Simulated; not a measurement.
# Bi2Cd2Pd2S4, a composed functional: a self-consistent calculation at fixed positions

Program: an electronic-structure code (development build), plane waves with its own PAW datasets. The cell is a known structure type with other elements put in, then strained and with its atoms displaced. It was generated, and needn't be a real material.

## Input

Lengths are in Å, energies in eV and positions fractional. Keys for the starting density, mixing and convergence are left out.

```yaml
crystal:
  lattice:
    - [-0.00473, 3.72166, 0.003894]
    - [6.039587, -1.868479, 0.048481]
    - [0.092049, -0.009512, -8.970222]
  atoms:
    - { symbol: Bi, position: [0.320487, 0.581675, 0.304224] }
    - { symbol: Bi, position: [0.694857, 0.435172, 0.693811] }
    - { symbol: Cd, position: [0.95921, 0.0332, 0.502348] }
    - { symbol: Cd, position: [0.976832, 0.965776, 0.997251] }
    - { symbol: Pd, position: [0.656303, 0.304346, 0.085479] }
    - { symbol: Pd, position: [0.307893, 0.718692, 0.915439] }
    - { symbol: S, position: [0.954065, 0.827845, 0.230186] }
    - { symbol: S, position: [0.121025, 0.140788, 0.741906] }
    - { symbol: S, position: [0.399958, 0.718721, 0.563388] }
    - { symbol: S, position: [0.534643, 0.267203, 0.457608] }
kpoints:
  mp_grid: { grid: [5, 3, 2], shift: [0.0, 0.5, 0.0] }
magnetization:
  spin_polarized: false
scf:
  occupations: { method: fermi_dirac }
  lower_state_search: "off"
hamiltonian:
  pseudopotentials: { kind: paw }
  xc: { exchange: r2scan, correlation: pbe }
basis:
  ecutwfc: 500
```

## Result

- Free energy: -58945.5118 eV per cell, -5894.5512 eV per atom (its zero depends on the PAW datasets)
- Energy extrapolated to zero smearing: -58945.4726 eV per cell
- Valence electrons: 130
- k-points at the start of the run: 16
- Spin: not polarised

Electrons near each atom are the smooth valence density's integral over a sphere (radii in Å: Bi 1.40, Cd 1.40, Pd 1.40, S 1.32). The spheres may overlap, only waves up to 11 Å⁻¹ are summed, and the values aren't ionic charges.

| Atom | Electrons |
|---|---|
| Bi 1 | 12.90 |
| Bi 2 | 12.92 |
| Cd 3 | 19.15 |
| Cd 4 | 19.09 |
| Pd 5 | 17.08 |
| Pd 6 | 17.29 |
| S 7 | 5.66 |
| S 8 | 5.63 |
| S 9 | 5.56 |
| S 10 | 5.77 |

Long-wave Fourier components of the smooth valence density, as its integral over the cell times exp(-iG·r), in electrons:

| h k l | d, Å | Re | Im |
|---|---|---|---|
| 0 0 1 | 8.971 | 10.2 | 1.21 |
| 0 1 0 | 6.037 | 8.12 | 2.32 |
| 0 1 1 | 5.013 | 0.35 | 10.1 |
| 0 1 -1 | 5.004 | 2.33 | 6.54 |
| 0 0 2 | 4.485 | 28.8 | -2.54 |
| 0 1 2 | 3.604 | 10.9 | 0.73 |
| 0 1 -2 | 3.597 | 57.3 | -2.91 |
| 1 -1 0 | 3.559 | 11.8 | -0.23 |
| 1 0 0 | 3.554 | 9.65 | 2.27 |
| 1 -1 -1 | 3.311 | -15.4 | -9.50 |
| 1 0 -1 | 3.306 | -1.93 | -3.26 |
| 1 -1 1 | 3.305 | -9.02 | -10.6 |
| 1 0 1 | 3.303 | -1.73 | 0.00 |
| 0 2 0 | 3.019 | 6.94 | 1.20 |

This state isn't known to be the ground state.
